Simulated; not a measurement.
# Si2Co2Dy, r2SCAN: a self-consistent calculation at fixed positions

Program: an electronic-structure code (development build), plane waves with its own PAW datasets. The cell is a known structure type with other elements put in, then strained and with its atoms displaced. It was generated, and needn't be a real material.

## Input

Lengths are in Å, energies in eV and positions fractional. Keys for the starting density, mixing and convergence are left out.

```yaml
crystal:
  lattice:
    - [0.002382, 4.03721, 0.006703]
    - [4.033649, 0.002382, -0.007904]
    - [2.027648, 2.011628, -4.922911]
  atoms:
    - { symbol: Si, position: [0.386541, 0.371686, 0.240635] }
    - { symbol: Si, position: [0.615081, 0.629223, 0.756893] }
    - { symbol: Co, position: [0.765618, 0.266683, 0.489467] }
    - { symbol: Co, position: [0.256606, 0.739668, 0.510698] }
    - { symbol: Dy, position: [0.996302, 0.997274, 0.0219] }
kpoints:
  mp_grid: { grid: [5, 5, 4], shift: [0.5, 0.5, 0.0] }
magnetization:
  spin_polarized: false
scf:
  occupations: { method: fermi_dirac, width: 0.0985 }
  lower_state_search: standard
hamiltonian:
  pseudopotentials: { kind: paw }
  xc: r2scan
basis:
  ecutwfc: 500
```

## Result

- Free energy: -22157.6271 eV per cell, -4431.5254 eV per atom (its zero depends on the PAW datasets)
- Energy extrapolated to zero smearing: -22157.4647 eV per cell
- Valence electrons: 62
- k-points at the start of the run: 51
- Spin: not polarised

Electrons near each atom are the smooth valence density's integral over a sphere (radii in Å: Si 1.40, Co 1.39, Dy 1.40). The spheres may overlap, only waves up to 11 Å⁻¹ are summed, and the values aren't ionic charges.

| Atom | Electrons |
|---|---|
| Si 1 | 3.65 |
| Si 2 | 3.64 |
| Co 3 | 16.75 |
| Co 4 | 16.76 |
| Dy 5 | 17.80 |

Long-wave Fourier components of the smooth valence density, as its integral over the cell times exp(-iG·r), in electrons:

| h k l | d, Å | Re | Im |
|---|---|---|---|
| 0 0 1 | 4.922 | -13.7 | -2.24 |
| 1 0 0 | 3.740 | 12.6 | 0.29 |
| 0 1 1 | 3.738 | 12.2 | -1.77 |
| 1 0 1 | 3.731 | 13.0 | -1.74 |
| 0 1 0 | 3.727 | 9.61 | 0.29 |
| 1 1 1 | 2.855 | -10.6 | 1.06 |
| 1 -1 0 | 2.852 | -10.6 | 1.31 |
| 1 0 -1 | 2.551 | 9.47 | 1.92 |
| 0 1 2 | 2.550 | 12.5 | -2.84 |
| 1 0 2 | 2.542 | 9.06 | -2.57 |
| 0 1 -1 | 2.541 | 15.2 | 1.62 |
| 1 -1 -1 | 2.473 | 33.3 | 0.42 |
| 1 1 2 | 2.470 | 32.9 | -4.54 |
| 1 1 0 | 2.469 | 33.0 | -1.58 |

This state isn't known to be the ground state.
